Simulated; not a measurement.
# TbAg2, PBEsol: a self-consistent calculation at fixed positions

Program: an electronic-structure code (development build), plane waves with its own PAW datasets. The cell is a known structure type with other elements put in, at an estimated volume. It was generated, and needn't be a real material.

## Input

Lengths are in Å, energies in eV and positions fractional. Keys for the starting density, mixing and convergence are left out.

```yaml
crystal:
  lattice:
    - [0.0, 3.769894, 0.0]
    - [3.769894, 0.0, 0.0]
    - [1.884947, 1.884947, -4.569738]
  atoms:
    - { symbol: Tb, position: [0.0, 0.0, 0.0] }
    - { symbol: Ag, position: [0.333, 0.333, 0.334] }
    - { symbol: Ag, position: [0.667, 0.667, 0.666] }
kpoints:
  mp_grid: { grid: [5, 5, 4], shift: [0.5, 0.5, 0.5] }
magnetization:
  spin_polarized: false
scf:
  occupations: { method: fermi_dirac }
  lower_state_search: "off"
hamiltonian:
  pseudopotentials: { kind: paw }
  xc: pbesol
basis:
  ecutwfc: 420
```

## Result

- Free energy: -24877.4411 eV per cell, -8292.4804 eV per atom (its zero depends on the PAW datasets)
- Energy extrapolated to zero smearing: -24877.0071 eV per cell
- Valence electrons: 57
- k-points at the start of the run: 30
- Spin: not polarised

Electrons near each atom are the smooth valence density's integral over a sphere (radii in Å: Tb 1.40, Ag 1.40). The spheres may overlap, only waves up to 11 Å⁻¹ are summed, and the values aren't ionic charges.

| Atom | Electrons |
|---|---|
| Tb 1 | 16.89 |
| Ag 2 | 18.08 |
| Ag 3 | 18.08 |

Long-wave Fourier components of the smooth valence density, as its integral over the cell times exp(-iG·r), in electrons:

| h k l | d, Å | Re | Im |
|---|---|---|---|
| 0 0 1 | 4.570 | -0.98 | 0.00 |
| 0 1 0 | 3.485 | -0.98 | 0.00 |
| 0 1 1 | 3.485 | -0.99 | 0.00 |
| 1 0 0 | 3.485 | -0.98 | 0.00 |
| 1 0 1 | 3.485 | -0.99 | 0.00 |
| 1 1 1 | 2.666 | 33.5 | 0.00 |
| 1 -1 0 | 2.666 | 33.5 | 0.00 |
| 0 1 2 | 2.369 | 29.8 | 0.00 |
| 0 1 -1 | 2.369 | 29.8 | 0.00 |
| 1 0 2 | 2.369 | 29.8 | 0.00 |
| 1 0 -1 | 2.369 | 29.8 | 0.00 |
| 1 1 0 | 2.303 | -0.71 | 0.00 |
| 1 1 2 | 2.303 | -0.71 | 0.00 |
| 1 -1 1 | 2.303 | -0.71 | 0.00 |

This state isn't known to be the ground state.
